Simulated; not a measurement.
# Pd3ZnCd5Ce5, PBE: a self-consistent calculation at fixed positions

Program: an electronic-structure code (development build), plane waves with its own PAW datasets. The cell is a stack of two films. It was generated, and needn't be a real material.

## Input

Lengths are in Å, energies in eV and positions fractional. Keys for the starting density, mixing and convergence are left out.

```yaml
crystal:
  lattice:
    - [3.878899, 0.04799, -0.05363]
    - [0.04799, 3.838262, -0.057155]
    - [-0.335479, -0.357533, 25.012113]
  atoms:
    - { symbol: Pd, position: [0.094816, 0.389521, 0.038362] }
    - { symbol: Pd, position: [0.678044, 0.884402, 0.031061] }
    - { symbol: Pd, position: [0.65788, 0.371444, 0.114466] }
    - { symbol: Zn, position: [0.10805, 0.801655, 0.116595] }
    - { symbol: Cd, position: [0.129643, 0.810325, 0.212254] }
    - { symbol: Cd, position: [0.147246, 0.845243, 0.379167] }
    - { symbol: Cd, position: [0.086417, 0.85422, 0.537419] }
    - { symbol: Cd, position: [0.194639, 0.814638, 0.70914] }
    - { symbol: Cd, position: [0.117369, 0.765503, 0.878758] }
    - { symbol: Ce, position: [0.700919, 0.310884, 0.304279] }
    - { symbol: Ce, position: [0.684577, 0.349778, 0.460387] }
    - { symbol: Ce, position: [0.699008, 0.333737, 0.633713] }
    - { symbol: Ce, position: [0.594274, 0.21536, 0.783383] }
    - { symbol: Ce, position: [0.646784, 0.255555, 0.94462] }
kpoints:
  mp_grid: { grid: [5, 5, 1], shift: [0.0, 0.5, 0.5] }
magnetization:
  spin_polarized: false
scf:
  occupations: { method: fermi_dirac }
  lower_state_search: "off"
hamiltonian:
  pseudopotentials: { kind: paw }
  xc: pbe
basis:
  ecutwfc: 420
```

## Result

- Free energy: -98388.3021 eV per cell, -7027.7359 eV per atom (its zero depends on the PAW datasets)
- Energy extrapolated to zero smearing: -98387.5514 eV per cell
- Valence electrons: 226
- k-points at the start of the run: 13
- Spin: not polarised

Electrons near each atom are the smooth valence density's integral over a sphere (radii in Å: Pd 1.40, Zn 1.40, Cd 1.40, Ce 1.40). The spheres may overlap, only waves up to 11 Å⁻¹ are summed, and the values aren't ionic charges.

| Atom | Electrons |
|---|---|
| Pd 1 | 17.46 |
| Pd 2 | 17.44 |
| Pd 3 | 17.26 |
| Zn 4 | 11.48 |
| Cd 5 | 18.71 |
| Cd 6 | 18.81 |
| Cd 7 | 18.76 |
| Cd 8 | 18.88 |
| Cd 9 | 18.81 |
| Ce 10 | 9.28 |
| Ce 11 | 9.29 |
| Ce 12 | 9.27 |
| Ce 13 | 9.31 |
| Ce 14 | 9.41 |

Long-wave Fourier components of the smooth valence density, as its integral over the cell times exp(-iG·r), in electrons:

| h k l | d, Å | Re | Im |
|---|---|---|---|
| 0 0 1 | 24.997 | 27.8 | -12.6 |
| 0 0 2 | 12.499 | 18.6 | -19.1 |
| 0 0 3 | 8.332 | 5.96 | -26.1 |
| 0 0 4 | 6.249 | -5.18 | -9.05 |
| 0 0 5 | 4.999 | -16.7 | -2.48 |
| 0 0 6 | 4.166 | -5.76 | -51.8 |
| 1 0 0 | 3.877 | 39.7 | -19.7 |
| 1 0 -1 | 3.847 | -10.8 | 20.7 |
| 0 1 0 | 3.836 | 16.7 | 39.4 |
| 1 0 1 | 3.816 | -0.28 | 5.16 |
| 0 1 -1 | 3.808 | -13.2 | -11.7 |
| 0 1 1 | 3.776 | -12.9 | -2.96 |
| 1 0 -2 | 3.731 | -3.66 | 20.6 |
| 0 1 -2 | 3.697 | -1.38 | -18.8 |

This state isn't known to be the ground state.
